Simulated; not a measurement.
# CsCd4As2, r2SCAN: a self-consistent calculation at fixed positions

Program: an electronic-structure code (development build), plane waves with its own PAW datasets. The cell is a crystal's, with a point defect. It was generated, and needn't be a real material.

## Input

Lengths are in Å, energies in eV and positions fractional. Keys for the starting density, mixing and convergence are left out.

```yaml
crystal:
  lattice:
    - [4.339644, 0.012629, -0.000901]
    - [0.012629, 4.336923, -0.012251]
    - [-0.002161, -0.029373, 10.462587]
  atoms:
    - { symbol: Cs, position: [0.012795, 0.997663, 0.499453] }
    - { symbol: Cd, position: [0.002689, 0.495368, 0.164698] }
    - { symbol: Cd, position: [0.488276, 0.009277, 0.163129] }
    - { symbol: Cd, position: [0.990474, 0.491566, 0.834985] }
    - { symbol: Cd, position: [0.492362, 0.007574, 0.832971] }
    - { symbol: As, position: [0.505567, 0.506966, 0.300432] }
    - { symbol: As, position: [0.51266, 0.502371, 0.699543] }
kpoints:
  mp_grid: { grid: [4, 4, 2], shift: [0.5, 0.5, 0.5] }
magnetization:
  spin_polarized: false
scf:
  occupations: { method: fermi_dirac }
  lower_state_search: "off"
hamiltonian:
  pseudopotentials: { kind: paw }
  xc: r2scan
basis:
  ecutwfc: 500
```

## Result

- Free energy: -48488.5604 eV per cell, -6926.9372 eV per atom (its zero depends on the PAW datasets)
- Energy extrapolated to zero smearing: -48488.5130 eV per cell
- Valence electrons: 119
- k-points at the start of the run: 16
- Spin: not polarised

Electrons near each atom are the smooth valence density's integral over a sphere (radii in Å: Cs 1.40, Cd 1.40, As 1.40). The spheres may overlap, only waves up to 11 Å⁻¹ are summed, and the values aren't ionic charges.

| Atom | Electrons |
|---|---|
| Cs 1 | 6.71 |
| Cd 2 | 18.77 |
| Cd 3 | 18.77 |
| Cd 4 | 18.78 |
| Cd 5 | 18.78 |
| As 6 | 14.17 |
| As 7 | 14.20 |

Long-wave Fourier components of the smooth valence density, as its integral over the cell times exp(-iG·r), in electrons:

| h k l | d, Å | Re | Im |
|---|---|---|---|
| 0 0 1 | 10.463 | 22.1 | 0.23 |
| 0 0 2 | 5.231 | -48.1 | -0.40 |
| 1 0 0 | 4.340 | -19.3 | -0.30 |
| 0 1 0 | 4.337 | -19.4 | -2.27 |
| 0 1 -1 | 4.014 | 2.20 | -1.98 |
| 1 0 -1 | 4.009 | 4.71 | -0.49 |
| 1 0 1 | 4.008 | 0.95 | -0.90 |
| 0 1 1 | 3.998 | 3.24 | -1.62 |
| 0 0 3 | 3.487 | -44.5 | -1.20 |
| 0 1 -2 | 3.348 | 21.0 | 1.09 |
| 1 0 -2 | 3.341 | 22.1 | -1.04 |
| 1 0 2 | 3.339 | 20.0 | -0.48 |
| 0 1 2 | 3.329 | 20.9 | 0.58 |
| 1 1 0 | 3.076 | -31.0 | -3.92 |

This state isn't known to be the ground state.
